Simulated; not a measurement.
# Ta2O5, Hartree-Fock: a self-consistent calculation at fixed positions

Program: an electronic-structure code (development build), plane waves with its own PAW datasets. The cell is strained, with displaced atoms. It was generated, and needn't be a real material.

## Input

Lengths are in Å, energies in eV and positions fractional. Keys for the starting density, mixing and convergence are left out.

```yaml
crystal:
  lattice:
    - [2.62635891, 2.3642326, -0.0016683]
    - [2.63070732, -2.36906785, -0.00628423]
    - [1.84783246, -0.00715393, -5.57962503]
  atoms:
    - { symbol: Ta, position: [0.21664602, 0.22127006, 0.72237583] }
    - { symbol: Ta, position: [0.76864816, 0.80164904, 0.25423724] }
    - { symbol: O, position: [0.33514369, 0.0464631, 0.07344753] }
    - { symbol: O, position: [0.97687238, 0.65848016, 0.94218394] }
    - { symbol: O, position: [0.76875229, 0.42999622, 0.66000001] }
    - { symbol: O, position: [0.58516756, 0.24997116, 0.31563416] }
    - { symbol: O, position: [0.18312806, 0.79404605, 0.49844812] }
kpoints:
  mp_grid: { grid: [3, 3, 2], shift: [0, 0, 0] }
magnetization:
  spin_polarized: false
scf:
  occupations: { method: fermi_dirac }
hamiltonian:
  pseudopotentials: { kind: paw }
  xc: hf
basis:
  ecutwfc: 420
```

## Result

The hybrid ran on the mesh above. Its free energy and density were then corrected to a 5×5×3 mesh, by adding the change that a PBE run showed between the two meshes.

- Free energy: -22410.3863 eV per cell, -3201.4838 eV per atom (its zero depends on the PAW datasets)
- Valence electrons: 56
- k-points at the start of the run: 10
- Spin: not polarised

Electrons near each atom are the smooth valence density's integral over a sphere (radii in Å: Ta 1.40, O 0.95). The spheres may overlap, only waves up to 11 Å⁻¹ are summed, and the values aren't ionic charges.

| Atom | Electrons |
|---|---|
| Ta 1 | 11.36 |
| Ta 2 | 11.71 |
| O 3 | 5.93 |
| O 4 | 5.93 |
| O 5 | 6.10 |
| O 6 | 6.14 |
| O 7 | 5.96 |

Long-wave Fourier components of the smooth valence density, as its integral over the cell times exp(-iG·r), in electrons:

| h k l | d, Å | Re | Im |
|---|---|---|---|
| 0 0 1 | 5.577 | -2.45 | -1.16 |
| 0 1 0 | 3.435 | 2.48 | 0.21 |
| 1 0 0 | 3.432 | 3.01 | -0.52 |
| 0 1 1 | 3.261 | 10.7 | -5.72 |
| 1 0 1 | 3.253 | 10.6 | 6.41 |
| 0 0 2 | 2.788 | -5.53 | -2.88 |
| 1 0 -1 | 2.676 | -5.99 | -8.02 |
| 0 1 -1 | 2.675 | -4.17 | 8.48 |
| 1 1 1 | 2.604 | -1.73 | 0.28 |
| 1 1 0 | 2.494 | -7.21 | 0.76 |
| 0 1 2 | 2.442 | -2.82 | 7.73 |
| 1 0 2 | 2.437 | 0.95 | -7.87 |
| 1 -1 0 | 2.367 | -0.35 | -15.2 |
| 1 1 2 | 2.244 | -3.89 | 2.15 |

This state isn't known to be the ground state.
